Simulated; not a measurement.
# Zn2Cu4Mg2Se8, r2SCAN: a self-consistent calculation at fixed positions

Program: an electronic-structure code (development build), plane waves with its own PAW datasets. The cell is a known structure type with other elements put in, then strained and with its atoms displaced. It was generated, and needn't be a real material.

## Input

Lengths are in Å, energies in eV and positions fractional. Keys for the starting density, mixing and convergence are left out.

```yaml
crystal:
  lattice:
    - [7.795303, 0.069208, -0.049894]
    - [0.059149, 6.684598, 0.017217]
    - [-0.040822, 0.016482, 6.388413]
  atoms:
    - { symbol: Zn, position: [0.987801, 0.299018, 0.00811] }
    - { symbol: Zn, position: [0.48109, 0.651471, 0.513743] }
    - { symbol: Cu, position: [0.239876, 0.201008, 0.498468] }
    - { symbol: Cu, position: [0.268474, 0.77063, 0.001977] }
    - { symbol: Cu, position: [0.777888, 0.167427, 0.493186] }
    - { symbol: Cu, position: [0.749541, 0.814458, 0.987898] }
    - { symbol: Mg, position: [0.011113, 0.662159, 0.463211] }
    - { symbol: Mg, position: [0.47006, 0.311913, 0.002867] }
    - { symbol: Se, position: [0.215561, 0.125025, 0.107613] }
    - { symbol: Se, position: [0.232845, 0.856325, 0.636704] }
    - { symbol: Se, position: [0.755291, 0.167247, 0.092045] }
    - { symbol: Se, position: [0.714264, 0.851691, 0.610761] }
    - { symbol: Se, position: [0.993585, 0.293384, 0.653796] }
    - { symbol: Se, position: [0.516027, 0.70341, 0.198897] }
    - { symbol: Se, position: [0.037756, 0.639726, 0.068347] }
    - { symbol: Se, position: [0.5073, 0.356495, 0.596621] }
kpoints:
  mp_grid: { grid: [3, 3, 3], shift: [0.5, 0.5, 0.5] }
magnetization:
  spin_polarized: false
scf:
  occupations: { method: fermi_dirac, width: 0.0176 }
  lower_state_search: "off"
hamiltonian:
  pseudopotentials: { kind: paw }
  xc: r2scan
basis:
  ecutwfc: 500
```

## Result

- Free energy: -80858.6793 eV per cell, -5053.6675 eV per atom (its zero depends on the PAW datasets)
- Energy extrapolated to zero smearing: -80858.6727 eV per cell
- Valence electrons: 248
- k-points at the start of the run: 14
- Spin: not polarised

Electrons near each atom are the smooth valence density's integral over a sphere (radii in Å: Zn 1.40, Cu 1.40, Mg 1.40, Se 1.40). The spheres may overlap, only waves up to 11 Å⁻¹ are summed, and the values aren't ionic charges.

| Atom | Electrons |
|---|---|
| Zn 1 | 12.15 |
| Zn 2 | 12.30 |
| Cu 3 | 18.62 |
| Cu 4 | 19.00 |
| Cu 5 | 18.79 |
| Cu 6 | 18.45 |
| Mg 7 | 8.94 |
| Mg 8 | 8.97 |
| Se 9 | 15.29 |
| Se 10 | 15.18 |
| Se 11 | 15.38 |
| Se 12 | 15.18 |
| Se 13 | 15.42 |
| Se 14 | 15.39 |
| Se 15 | 15.44 |
| Se 16 | 15.42 |

Long-wave Fourier components of the smooth valence density, as its integral over the cell times exp(-iG·r), in electrons:

| h k l | d, Å | Re | Im |
|---|---|---|---|
| 1 0 0 | 7.794 | 3.99 | -3.62 |
| 0 1 0 | 6.684 | 14.7 | -0.74 |
| 0 0 1 | 6.388 | 0.68 | 2.08 |
| 1 1 0 | 5.119 | 9.65 | -10.9 |
| 1 -1 0 | 5.030 | -0.16 | 25.0 |
| 1 0 -1 | 4.972 | 14.2 | -6.94 |
| 1 0 1 | 4.910 | 12.2 | 2.31 |
| 0 1 1 | 4.630 | 4.96 | 29.5 |
| 0 1 -1 | 4.606 | -3.93 | 25.2 |
| 1 1 -1 | 4.003 | -3.84 | 3.32 |
| 1 1 1 | 3.986 | -8.89 | 4.99 |
| 1 -1 -1 | 3.976 | -18.6 | -4.61 |
| 1 -1 1 | 3.928 | -14.7 | -1.50 |
| 2 0 0 | 3.897 | -28.0 | -8.49 |

This state isn't known to be the ground state.
